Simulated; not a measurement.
# Tl2CaS2, a composed functional: a self-consistent calculation at fixed positions

Program: an electronic-structure code (development build), plane waves with its own PAW datasets. The cell is a known structure type with other elements put in, then strained and with its atoms displaced. It was generated, and needn't be a real material.

## Input

Lengths are in Å, energies in eV and positions fractional. Keys for the starting density, mixing and convergence are left out.

```yaml
crystal:
  lattice:
    - [2.134584, 3.798666, 0.006537]
    - [-2.24153, 3.860412, -0.021533]
    - [0.046471, -0.014334, 7.212995]
  atoms:
    - { symbol: Tl, position: [0.325008, 0.347956, 0.383163] }
    - { symbol: Tl, position: [0.72622, 0.646718, 0.6291] }
    - { symbol: Ca, position: [0.040483, 0.016325, 0.032118] }
    - { symbol: S, position: [0.396773, 0.269349, 0.769242] }
    - { symbol: S, position: [0.611369, 0.645506, 0.270528] }
kpoints:
  mp_grid: { grid: [3, 3, 2], shift: [0, 0, 0] }
magnetization:
  spin_polarized: false
scf:
  occupations: { method: gaussian, width: 0.024 }
hamiltonian:
  pseudopotentials: { kind: paw }
  xc: { preset: r2scan0, exx: 0.258 }
basis:
  ecutwfc: 500
```

## Result

The hybrid ran on the mesh above. Its free energy and density were then corrected to a 5×5×3 mesh, by adding the change that an r2SCAN run showed between the two meshes.

- Free energy: -26546.0315 eV per cell, -5309.2063 eV per atom (its zero depends on the PAW datasets)
- Valence electrons: 48
- k-points at the start of the run: 10
- Spin: not polarised

Electrons near each atom are the smooth valence density's integral over a sphere (radii in Å: Tl 1.40, Ca 1.40, S 1.32). The spheres may overlap, only waves up to 11 Å⁻¹ are summed, and the values aren't ionic charges.

| Atom | Electrons |
|---|---|
| Tl 1 | 11.53 |
| Tl 2 | 11.47 |
| Ca 3 | 8.30 |
| S 4 | 5.39 |
| S 5 | 5.55 |

Long-wave Fourier components of the smooth valence density, as its integral over the cell times exp(-iG·r), in electrons:

| h k l | d, Å | Re | Im |
|---|---|---|---|
| 0 0 1 | 7.213 | -7.94 | -1.07 |
| 0 1 0 | 3.845 | -6.41 | -1.68 |
| 1 1 0 | 3.828 | -5.95 | -1.47 |
| 1 0 0 | 3.753 | -4.56 | -0.68 |
| 0 0 2 | 3.606 | -0.56 | -0.80 |
| 0 1 -1 | 3.412 | 16.0 | -0.81 |
| 1 1 -1 | 3.387 | 9.74 | 1.58 |
| 1 1 1 | 3.376 | 14.1 | -6.68 |
| 0 1 1 | 3.375 | 9.56 | -0.91 |
| 1 0 1 | 3.342 | 2.45 | -1.85 |
| 1 0 -1 | 3.317 | 15.5 | -2.37 |
| 0 1 -2 | 2.648 | -3.77 | 1.25 |
| 1 1 -2 | 2.630 | 15.4 | 0.21 |
| 1 1 2 | 2.620 | -4.91 | -1.32 |

This state isn't known to be the ground state.
